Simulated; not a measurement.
# SrS, r2SCAN: a self-consistent calculation at fixed positions

Program: an electronic-structure code (development build), plane waves with its own PAW datasets. The cell is a known structure type with other elements put in, then strained and with its atoms displaced. It was generated, and needn't be a real material.

## Input

Lengths are in Å, energies in eV and positions fractional. Keys for the starting density, mixing and convergence are left out.

```yaml
crystal:
  lattice:
    - [-0.050869, 2.933245, 2.978437]
    - [3.030441, -0.06566, 2.993229]
    - [3.079244, 2.996839, -0.114463]
  atoms:
    - { symbol: Sr, position: [0.937407, 0.029667, 0.956056] }
    - { symbol: S, position: [0.527473, 0.511767, 0.510927] }
kpoints:
  mp_grid: { grid: [5, 5, 5], shift: [0.0, 0.5, 0.5] }
magnetization:
  spin_polarized: false
scf:
  occupations: { method: fermi_dirac }
  lower_state_search: "off"
hamiltonian:
  pseudopotentials: { kind: paw }
  xc: r2scan
basis:
  ecutwfc: 500
```

## Result

- Free energy: -4465.4062 eV per cell, -2232.7031 eV per atom (its zero depends on the PAW datasets)
- Energy extrapolated to zero smearing: -4465.4062 eV per cell
- Valence electrons: 16
- k-points at the start of the run: 63
- Spin: not polarised

Electrons near each atom are the smooth valence density's integral over a sphere (radii in Å: Sr 1.40, S 1.32). The spheres may overlap, only waves up to 11 Å⁻¹ are summed, and the values aren't ionic charges.

| Atom | Electrons |
|---|---|
| Sr 1 | 8.08 |
| S 2 | 5.42 |

Long-wave Fourier components of the smooth valence density, as the integral over the cell of the density times exp(-iG·r), in electrons:

| h k l | d, Å | Re | Im |
|---|---|---|---|
| 0 0 1 | 3.597 | 1.81 | 1.78 |
| 0 1 0 | 3.523 | 1.93 | -0.76 |
| 1 0 0 | 3.497 | 1.66 | 2.70 |
| 1 1 1 | 3.421 | 1.58 | 3.55 |
| 0 1 1 | 3.079 | 7.62 | 0.02 |
| 1 1 0 | 3.040 | 7.34 | 0.28 |
| 1 0 1 | 2.996 | 6.26 | 2.17 |
| 1 0 -1 | 2.199 | 4.01 | 0.21 |
| 0 1 -1 | 2.181 | 3.61 | -1.23 |
| 1 -1 0 | 2.149 | 3.32 | 1.37 |
| 1 1 2 | 2.145 | 2.94 | 1.47 |
| 1 2 1 | 2.129 | 3.51 | 0.40 |
| 2 1 1 | 2.090 | 2.46 | 1.52 |
| 0 1 2 | 1.873 | 1.36 | 0.82 |

This state isn't known to be the ground state.
